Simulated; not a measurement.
# B12Si2, PBE: a self-consistent calculation at fixed positions

Program: an electronic-structure code (development build), plane waves with its own PAW datasets. The cell is strained, with displaced atoms. It was generated, and needn't be a real material.

## Input

Lengths are in Å, energies in eV and positions fractional. Keys for the starting density, mixing and convergence are left out.

```yaml
crystal:
  lattice:
    - [4.229998, 0.006267, -4.200871]
    - [0.010404, 4.213145, 0.004137]
    - [4.225446, 0.014542, 4.196318]
  atoms:
    - { symbol: B, position: [0.362965, 0.543169, 0.828892] }
    - { symbol: B, position: [0.852868, 0.535387, 0.341767] }
    - { symbol: B, position: [0.981192, 0.182149, 0.517852] }
    - { symbol: B, position: [0.514611, 0.221316, 0.009762] }
    - { symbol: B, position: [0.137133, 0.517187, 0.640472] }
    - { symbol: B, position: [0.647951, 0.50419, 0.140208] }
    - { symbol: B, position: [0.981415, 0.79057, 0.503991] }
    - { symbol: B, position: [0.485585, 0.793394, 0.988388] }
    - { symbol: B, position: [0.13418, 0.41896, 0.347792] }
    - { symbol: B, position: [0.664924, 0.519769, 0.856572] }
    - { symbol: B, position: [0.341962, 0.508814, 0.130664] }
    - { symbol: B, position: [0.836316, 0.47733, 0.638255] }
    - { symbol: Si, position: [0.969189, 0.021154, 0.995199] }
    - { symbol: Si, position: [0.522827, 0.985211, 0.514089] }
kpoints:
  mp_grid: { grid: [3, 4, 3], shift: [0.5, 0.5, 0.0] }
magnetization:
  spin_polarized: false
scf:
  occupations: { method: fermi_dirac }
hamiltonian:
  pseudopotentials: { kind: paw }
  xc: pbe
basis:
  ecutwfc: 420
```

## Result

- Free energy: -3134.4800 eV per cell, -223.8914 eV per atom (its zero depends on the PAW datasets)
- Energy extrapolated to zero smearing: -3134.4727 eV per cell
- Valence electrons: 44
- k-points at the start of the run: 18
- Spin: not polarised

Electrons near each atom are the smooth valence density's integral over a sphere (radii in Å: B 1.15, Si 1.40). The spheres may overlap, only waves up to 11 Å⁻¹ are summed, and the values aren't ionic charges.

| Atom | Electrons |
|---|---|
| B 1 | 3.36 |
| B 2 | 3.42 |
| B 3 | 3.47 |
| B 4 | 3.36 |
| B 5 | 3.34 |
| B 6 | 3.54 |
| B 7 | 3.54 |
| B 8 | 3.55 |
| B 9 | 3.25 |
| B 10 | 3.52 |
| B 11 | 3.32 |
| B 12 | 3.54 |
| Si 13 | 2.45 |
| Si 14 | 2.45 |

Long-wave Fourier components of the smooth valence density, as its integral over the cell times exp(-iG·r), in electrons:

| h k l | d, Å | Re | Im |
|---|---|---|---|
| 1 0 0 | 5.961 | 0.26 | 2.01 |
| 0 0 1 | 5.955 | 0.05 | 0.78 |
| 1 0 1 | 4.228 | -10.4 | -0.68 |
| 0 1 0 | 4.213 | -10.0 | 0.38 |
| 1 0 -1 | 4.199 | -10.3 | 0.07 |
| 0 1 1 | 3.447 | -1.37 | 0.35 |
| 1 1 0 | 3.444 | 0.20 | -0.95 |
| 1 -1 0 | 3.437 | 0.31 | 0.89 |
| 0 1 -1 | 3.432 | 0.35 | 0.24 |
| 1 1 1 | 2.992 | 4.80 | 0.96 |
| 2 0 0 | 2.981 | 3.86 | 0.68 |
| 0 0 2 | 2.978 | 4.26 | -0.87 |
| 1 -1 1 | 2.977 | 3.04 | -0.69 |
| 1 -1 -1 | 2.977 | 3.81 | 0.81 |

This state isn't known to be the ground state.
